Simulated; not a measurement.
# N8Se2Cu4, a composed functional: a self-consistent calculation at fixed positions

Program: an electronic-structure code (development build), plane waves with its own PAW datasets. The cell is a known structure type with other elements put in, at an estimated volume. It was generated, and needn't be a real material.

## Input

Lengths are in Å, energies in eV and positions fractional. Keys for the starting density, mixing and convergence are left out.

```yaml
crystal:
  lattice:
    - [-2.9187488, 5.00986499, 0.0]
    - [2.9187488, 0.0, 6.26852729]
    - [2.9187488, 5.00986499, 0.0]
  atoms:
    - { symbol: "N", position: [0.8047, 0.1066, 0.2561] }
    - { symbol: "N", position: [0.3019, 0.1066, 0.1373] }
    - { symbol: "N", position: [0.1373, 0.3934, 0.3019] }
    - { symbol: "N", position: [0.2561, 0.3934, 0.8047] }
    - { symbol: "N", position: [0.1953, 0.8934, 0.7439] }
    - { symbol: "N", position: [0.6981, 0.8934, 0.8627] }
    - { symbol: "N", position: [0.8627, 0.6066, 0.6981] }
    - { symbol: "N", position: [0.7439, 0.6066, 0.1953] }
    - { symbol: Se, position: [0.125, 0.25, 0.125] }
    - { symbol: Se, position: [0.875, 0.75, 0.875] }
    - { symbol: Cu, position: [0.4475, 0.25, 0.4475] }
    - { symbol: Cu, position: [0.8025, 0.25, 0.8025] }
    - { symbol: Cu, position: [0.5525, 0.75, 0.5525] }
    - { symbol: Cu, position: [0.1975, 0.75, 0.1975] }
kpoints:
  mp_grid: { grid: [4, 3, 4], shift: [0.0, 0.5, 0.0] }
magnetization:
  spin_polarized: false
scf:
  occupations: { method: fermi_dirac, width: 0.0734 }
  lower_state_search: "off"
hamiltonian:
  pseudopotentials: { kind: paw }
  xc: { exchange: rpw86, correlation: lda }
basis:
  ecutwfc: 420
```

## Result

- Free energy: -40957.0126 eV per cell, -2925.5009 eV per atom (its zero depends on the PAW datasets)
- Energy extrapolated to zero smearing: -40956.8898 eV per cell
- Valence electrons: 148
- k-points at the start of the run: 17
- Spin: not polarised

Electrons near each atom are the smooth valence density's integral over a sphere (radii in Å: N 1.02, Se 1.40, Cu 1.40). The spheres may overlap, only waves up to 11 Å⁻¹ are summed, and the values aren't ionic charges.

| Atom | Electrons |
|---|---|
| N 1 | 5.08 |
| N 2 | 5.08 |
| N 3 | 5.08 |
| N 4 | 5.08 |
| N 5 | 5.08 |
| N 6 | 5.08 |
| N 7 | 5.08 |
| N 8 | 5.08 |
| Se 9 | 18.92 |
| Se 10 | 18.92 |
| Cu 11 | 18.02 |
| Cu 12 | 18.02 |
| Cu 13 | 18.02 |
| Cu 14 | 18.02 |

Long-wave Fourier components of the smooth valence density, as its integral over the cell times exp(-iG·r), in electrons:

| h k l | d, Å | Re | Im |
|---|---|---|---|
| 0 0 1 | 4.679 | 3.03 | 0.00 |
| 0 1 1 | 4.679 | -3.03 | 0.00 |
| 1 0 0 | 4.679 | 3.03 | 0.00 |
| 1 -1 0 | 4.679 | 3.03 | 0.00 |
| 1 1 1 | 3.914 | 7.31 | 0.00 |
| 1 -1 1 | 3.914 | -7.31 | 0.00 |
| 0 1 -1 | 3.218 | 8.48 | 0.00 |
| 0 2 1 | 3.218 | -8.47 | 0.00 |
| 1 1 0 | 3.218 | -8.48 | 0.00 |
| 1 -2 0 | 3.218 | -8.47 | 0.00 |
| 0 2 0 | 3.134 | -74.1 | 0.00 |
| 1 0 2 | 2.824 | -58.0 | 0.00 |
| 1 1 2 | 2.824 | -58.0 | 0.00 |
| 2 0 1 | 2.824 | -58.0 | 0.00 |

This state isn't known to be the ground state.
